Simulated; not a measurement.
# Li2O3Pr, PBE: a self-consistent calculation at fixed positions

Program: an electronic-structure code (development build), plane waves with its own PAW datasets. The cell matches entry 1530982 of the Crystallography Open Database, at 1.020 times its volume per atom.

## Input

Lengths are in Å, energies in eV and positions fractional. Keys for the starting density, mixing and convergence are left out.

```yaml
crystal:
  lattice:
    - [0.0, 4.482259, 0.0]
    - [4.818303, -2.24113, 0.0]
    - [0.0, 0.0, -3.51736]
  atoms:
    - { symbol: Li, position: [0.6595, 0.319, 0.5] }
    - { symbol: Li, position: [0.3405, 0.681, 0.5] }
    - { symbol: O, position: [0.5, 0.0, 0.0] }
    - { symbol: O, position: [0.8569, 0.7138, 0.5] }
    - { symbol: O, position: [0.1431, 0.2862, 0.5] }
    - { symbol: Pr, position: [0.0, 0.0, 0.0] }
kpoints:
  mp_grid: { grid: [5, 4, 5], shift: [0.0, 0.0, 0.0] }
magnetization:
  spin_polarized: false
scf:
  occupations: { method: fermi_dirac }
  lower_state_search: "off"
hamiltonian:
  pseudopotentials: { kind: paw }
  xc: pbe
basis:
  ecutwfc: 420
```

## Result

- Free energy: -9053.9807 eV per cell, -1508.9968 eV per atom (its zero depends on the PAW datasets)
- Energy extrapolated to zero smearing: -9053.8384 eV per cell
- Valence electrons: 37
- k-points at the start of the run: 33
- Spin: not polarised

Electrons near each atom are the smooth valence density's integral over a sphere (radii in Å: Li 1.40, O 0.95, Pr 1.40). The spheres may overlap, only waves up to 11 Å⁻¹ are summed, and the values aren't ionic charges.

| Atom | Electrons |
|---|---|
| Li 1 | 3.10 |
| Li 2 | 3.10 |
| O 3 | 5.65 |
| O 4 | 5.68 |
| O 5 | 5.68 |
| Pr 6 | 10.74 |

Long-wave Fourier components of the smooth valence density, as its integral over the cell times exp(-iG·r), in electrons:

| h k l | d, Å | Re | Im |
|---|---|---|---|
| 0 1 0 | 4.818 | 10.0 | 0.00 |
| 1 -1 0 | 4.064 | 6.84 | 0.00 |
| 1 0 0 | 4.064 | 6.84 | 0.00 |
| 0 0 1 | 3.517 | -2.30 | 0.00 |
| 0 1 1 | 2.841 | 13.1 | 0.00 |
| 0 1 -1 | 2.841 | 13.1 | 0.00 |
| 1 0 1 | 2.660 | -2.84 | 0.00 |
| 1 0 -1 | 2.660 | -2.84 | 0.00 |
| 1 -1 1 | 2.660 | -2.84 | 0.00 |
| 1 -1 -1 | 2.660 | -2.84 | 0.00 |
| 1 1 0 | 2.611 | -3.57 | 0.00 |
| 1 -2 0 | 2.611 | -3.57 | 0.00 |
| 0 2 0 | 2.409 | -1.33 | 0.00 |
| 2 -1 0 | 2.241 | 17.0 | 0.00 |

This state isn't known to be the ground state.
